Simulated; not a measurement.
# Li3LaBi2, PBE: a self-consistent calculation at fixed positions

Program: an electronic-structure code (development build), plane waves with its own PAW datasets. The cell is strained, with displaced atoms. It was generated, and needn't be a real material.

## Input

Lengths are in Å, energies in eV and positions fractional. Keys for the starting density, mixing and convergence are left out.

```yaml
crystal:
  lattice:
    - [4.834236, -0.005908, -0.000549]
    - [-2.422235, 4.125877, 0.018751]
    - [-0.000881, 0.034234, 7.58702]
  atoms:
    - { symbol: Li, position: [0.286945, 0.639299, 0.663462] }
    - { symbol: Li, position: [0.648617, 0.333015, 0.352965] }
    - { symbol: Li, position: [0.021041, 0.020481, 0.483304] }
    - { symbol: La, position: [0.006963, 0.006747, 0.012332] }
    - { symbol: Bi, position: [0.334499, 0.68451, 0.24588] }
    - { symbol: Bi, position: [0.66719, 0.294838, 0.736236] }
kpoints:
  mp_grid: { grid: [4, 5, 3], shift: [0.5, 0.0, 0.0] }
magnetization:
  spin_polarized: false
scf:
  occupations: { method: fermi_dirac }
  lower_state_search: "off"
hamiltonian:
  pseudopotentials: { kind: paw }
  xc: pbe
basis:
  ecutwfc: 420
```

## Result

- Free energy: -31661.5424 eV per cell, -5276.9237 eV per atom (its zero depends on the PAW datasets)
- Energy extrapolated to zero smearing: -31661.5359 eV per cell
- Valence electrons: 50
- k-points at the start of the run: 30
- Spin: not polarised

Electrons near each atom are the smooth valence density's integral over a sphere (radii in Å: Li 1.40, La 1.40, Bi 1.40). The spheres may overlap, only waves up to 11 Å⁻¹ are summed, and the values aren't ionic charges.

| Atom | Electrons |
|---|---|
| Li 1 | 2.70 |
| Li 2 | 2.69 |
| Li 3 | 2.46 |
| La 4 | 8.15 |
| Bi 5 | 13.02 |
| Bi 6 | 12.99 |

Long-wave Fourier components of the smooth valence density, as its integral over the cell times exp(-iG·r), in electrons:

| h k l | d, Å | Re | Im |
|---|---|---|---|
| 0 0 1 | 7.587 | 2.60 | -0.84 |
| 1 -1 0 | 4.175 | -7.50 | 0.68 |
| 1 0 0 | 4.166 | -4.16 | -0.86 |
| 0 1 0 | 4.123 | -1.42 | -1.23 |
| 0 0 2 | 3.793 | -13.7 | -2.49 |
| 1 -1 -1 | 3.665 | -6.92 | 3.13 |
| 1 0 1 | 3.658 | -9.06 | -0.82 |
| 1 -1 1 | 3.650 | 16.5 | -0.94 |
| 1 0 -1 | 3.645 | 18.1 | -0.93 |
| 0 1 1 | 3.636 | 19.8 | 1.58 |
| 0 1 -1 | 3.609 | -10.4 | 1.07 |
| 1 -1 -2 | 2.814 | 13.0 | -2.13 |
| 1 0 2 | 2.811 | 10.8 | 0.05 |
| 0 1 2 | 2.804 | 12.7 | 0.10 |

This state isn't known to be the ground state.
